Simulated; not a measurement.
# Nb2Cr4, a composed functional: a self-consistent calculation at fixed positions

Program: an electronic-structure code (development build), plane waves with its own PAW datasets. The cell is a slab in vacuum. It was generated, and needn't be a real material.

## Input

Lengths are in Å, energies in eV and positions fractional. Keys for the starting density, mixing and convergence are left out.

```yaml
crystal:
  lattice:
    - [4.789303, 0.0, 0.0]
    - [2.44909, -4.17965, 0.0]
    - [0.0, 0.0, 19.35115515]
  atoms:
    - { symbol: Nb, position: [0.031319, 0.107994, 0.43925026] }
    - { symbol: Nb, position: [0.405645, 0.382283, 0.48233491] }
    - { symbol: Cr, position: [0.952645, 0.850905, 0.55213685] }
    - { symbol: Cr, position: [0.886022, 0.378804, 0.5577243] }
    - { symbol: Cr, position: [0.734862, 0.743309, 0.45790595] }
    - { symbol: Cr, position: [0.425198, 0.812315, 0.56074974] }
kpoints:
  mp_grid: { grid: [4, 4, 1], shift: [0.0, 0.0, 0.0] }
magnetization:
  spin_polarized: false
scf:
  occupations: { method: gaussian, width: 0.173 }
  lower_state_search: "off"
hamiltonian:
  pseudopotentials: { kind: paw }
  xc: { exchange: r2scan, correlation: pbesol }
efield:
  axis: 3
  dipole_correction: true
basis:
  ecutwfc: 500
```

## Result

- Free energy: -22676.5023 eV per cell, -3779.4171 eV per atom (its zero depends on the PAW datasets)
- Energy extrapolated to zero smearing: -22676.4283 eV per cell
- Valence electrons: 82
- k-points at the start of the run: 10
- Spin: not polarised

Electrons near each atom are the smooth valence density's integral over a sphere (radii in Å: Nb 1.40, Cr 1.40). The spheres may overlap, only waves up to 11 Å⁻¹ are summed, and the values aren't ionic charges.

| Atom | Electrons |
|---|---|
| Nb 1 | 11.42 |
| Nb 2 | 11.45 |
| Cr 3 | 13.98 |
| Cr 4 | 13.89 |
| Cr 5 | 13.71 |
| Cr 6 | 13.93 |

Long-wave Fourier components of the smooth valence density, as its integral over the cell times exp(-iG·r), in electrons:

| h k l | d, Å | Re | Im |
|---|---|---|---|
| 0 0 1 | 19.351 | -76.7 | 4.74 |
| 0 0 2 | 9.676 | 62.4 | -8.50 |
| 0 0 3 | 6.450 | -42.3 | 10.5 |
| 0 0 4 | 4.838 | 20.6 | -10.5 |
| 0 1 0 | 4.180 | 2.48 | 11.1 |
| 1 1 0 | 4.179 | 0.41 | -11.2 |
| 1 0 0 | 4.132 | 9.28 | 9.90 |
| 0 1 1 | 4.085 | -5.70 | -11.2 |
| 0 1 -1 | 4.085 | 1.81 | -9.55 |
| 1 1 1 | 4.085 | 2.55 | 11.5 |
| 1 1 -1 | 4.085 | -2.84 | 8.03 |
| 1 0 1 | 4.041 | -8.37 | -8.72 |
| 1 0 -1 | 4.041 | -8.28 | -9.96 |
| 0 0 5 | 3.870 | -0.83 | 8.47 |

This state isn't known to be the ground state.
